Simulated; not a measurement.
# Ru4As4S4, r2SCAN: a self-consistent calculation at fixed positions

Program: an electronic-structure code (development build), plane waves with its own PAW datasets. The cell is a known structure type with other elements put in, then strained and with its atoms displaced. It was generated, and needn't be a real material.

## Input

Lengths are in Å, energies in eV and positions fractional. Keys for the starting density, mixing and convergence are left out.

```yaml
crystal:
  lattice:
    - [5.803101, -0.019645, -0.008855]
    - [-0.019645, 5.785847, -0.047387]
    - [-0.008855, -0.047387, 5.84018]
  atoms:
    - { symbol: Ru, position: [0.999692, 0.989507, 0.998443] }
    - { symbol: Ru, position: [0.492461, 0.001334, 0.505463] }
    - { symbol: Ru, position: [0.503713, 0.490609, 0.995985] }
    - { symbol: Ru, position: [0.000531, 0.490545, 0.492595] }
    - { symbol: As, position: [0.606156, 0.627129, 0.604384] }
    - { symbol: As, position: [0.877298, 0.388209, 0.123769] }
    - { symbol: As, position: [0.12313, 0.881056, 0.377323] }
    - { symbol: As, position: [0.383238, 0.118709, 0.88816] }
    - { symbol: S, position: [0.405966, 0.392489, 0.397821] }
    - { symbol: S, position: [0.114815, 0.614748, 0.886773] }
    - { symbol: S, position: [0.891251, 0.118771, 0.615299] }
    - { symbol: S, position: [0.613566, 0.892725, 0.100699] }
kpoints:
  mp_grid: { grid: [3, 3, 3], shift: [0.0, 0.0, 0.0] }
magnetization:
  spin_polarized: false
scf:
  occupations: { method: fermi_dirac }
  lower_state_search: "off"
hamiltonian:
  pseudopotentials: { kind: paw }
  xc: r2scan
basis:
  ecutwfc: 500
```

## Result

- Free energy: -46648.0351 eV per cell, -3887.3363 eV per atom (its zero depends on the PAW datasets)
- Energy extrapolated to zero smearing: -46647.8438 eV per cell
- Valence electrons: 148
- k-points at the start of the run: 14
- Spin: not polarised

Electrons near each atom are the smooth valence density's integral over a sphere (radii in Å: Ru 1.40, As 1.40, S 1.32). The spheres may overlap, only waves up to 11 Å⁻¹ are summed, and the values aren't ionic charges.

| Atom | Electrons |
|---|---|
| Ru 1 | 15.44 |
| Ru 2 | 15.47 |
| Ru 3 | 15.43 |
| Ru 4 | 15.41 |
| As 5 | 14.53 |
| As 6 | 14.41 |
| As 7 | 14.38 |
| As 8 | 14.51 |
| S 9 | 5.61 |
| S 10 | 5.49 |
| S 11 | 5.49 |
| S 12 | 5.52 |

Long-wave Fourier components of the smooth valence density, as the integral over the cell of the density times exp(-iG·r), in electrons:

| h k l | d, Å | Re | Im |
|---|---|---|---|
| 0 0 1 | 5.840 | -0.38 | -0.97 |
| 1 0 0 | 5.803 | -1.54 | -0.73 |
| 0 1 0 | 5.785 | 0.05 | 0.02 |
| 0 1 -1 | 4.144 | 0.69 | -17.3 |
| 1 0 -1 | 4.123 | -0.14 | 17.9 |
| 1 -1 0 | 4.111 | -0.77 | -17.4 |
| 1 0 1 | 4.110 | 1.72 | -16.2 |
| 1 1 0 | 4.083 | 0.71 | -16.4 |
| 0 1 1 | 4.077 | 1.27 | -13.9 |
| 1 -1 1 | 3.377 | 17.6 | 6.87 |
| 1 1 -1 | 3.368 | 20.5 | 12.9 |
| 1 -1 -1 | 3.347 | 21.9 | -13.6 |
| 1 1 1 | 3.325 | 17.7 | -5.92 |
| 0 0 2 | 2.920 | 44.3 | 1.08 |

This state isn't known to be the ground state.
